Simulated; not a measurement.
# Co3B2U, PBE: a self-consistent calculation at fixed positions

Program: an electronic-structure code (development build), plane waves with its own PAW datasets. The cell matches entry 1510626 of the Crystallography Open Database, at 1.015 times its volume per atom.

## Input

Lengths are in Å, energies in eV and positions fractional. Keys for the starting density, mixing and convergence are left out.

```yaml
crystal:
  lattice:
    - [2.490658, 4.313944, 0.0]
    - [-2.490658, 4.313944, 0.0]
    - [0.0, 0.0, 3.087692]
  atoms:
    - { symbol: Co, position: [0.5, 0.5, 0.5] }
    - { symbol: Co, position: [0.5, 0.0, 0.5] }
    - { symbol: Co, position: [0.0, 0.5, 0.5] }
    - { symbol: B, position: [0.3333, 0.3334, 0.0] }
    - { symbol: B, position: [0.6666, 0.6667, 0.0] }
    - { symbol: U, position: [0.0, 0.0, 0.0] }
kpoints:
  mp_grid: { grid: [4, 4, 6], shift: [0.0, 0.0, 0.5] }
magnetization:
  spin_polarized: false
scf:
  occupations: { method: fermi_dirac }
  lower_state_search: "off"
hamiltonian:
  pseudopotentials: { kind: paw }
  xc: pbe
basis:
  ecutwfc: 420
```

## Result

- Free energy: -29783.4477 eV per cell, -4963.9080 eV per atom (its zero depends on the PAW datasets)
- Energy extrapolated to zero smearing: -29783.3298 eV per cell
- Valence electrons: 71
- k-points at the start of the run: 21
- Spin: not polarised

Electrons near each atom are the smooth valence density's integral over a sphere (radii in Å: Co 1.39, B 1.15, U 1.40). The spheres may overlap, only waves up to 11 Å⁻¹ are summed, and the values aren't ionic charges.

| Atom | Electrons |
|---|---|
| Co 1 | 17.43 |
| Co 2 | 17.43 |
| Co 3 | 17.43 |
| B 4 | 2.98 |
| B 5 | 2.98 |
| U 6 | 10.95 |

Long-wave Fourier components of the smooth valence density, as the integral over the cell of the density times exp(-iG·r), in electrons:

| h k l | d, Å | Re | Im |
|---|---|---|---|
| 0 1 0 | 4.314 | -7.96 | 0.00 |
| 1 0 0 | 4.314 | -7.96 | 0.00 |
| 1 1 0 | 4.314 | -7.96 | 0.00 |
| 0 0 1 | 3.088 | -29.9 | 0.00 |
| 0 1 1 | 2.511 | 14.1 | 0.00 |
| 0 1 -1 | 2.511 | 14.1 | 0.00 |
| 1 0 1 | 2.511 | 14.1 | 0.00 |
| 1 0 -1 | 2.511 | 14.1 | 0.00 |
| 1 1 1 | 2.511 | 14.1 | 0.00 |
| 1 1 -1 | 2.511 | 14.1 | 0.00 |
| 1 -1 0 | 2.491 | -5.72 | 0.00 |
| 1 2 0 | 2.491 | -5.72 | 0.00 |
| 2 1 0 | 2.491 | -5.72 | 0.00 |
| 0 2 0 | 2.157 | 32.4 | 0.00 |

This state isn't known to be the ground state. Spin polarisation was switched off, and a magnetic state may lie much lower.
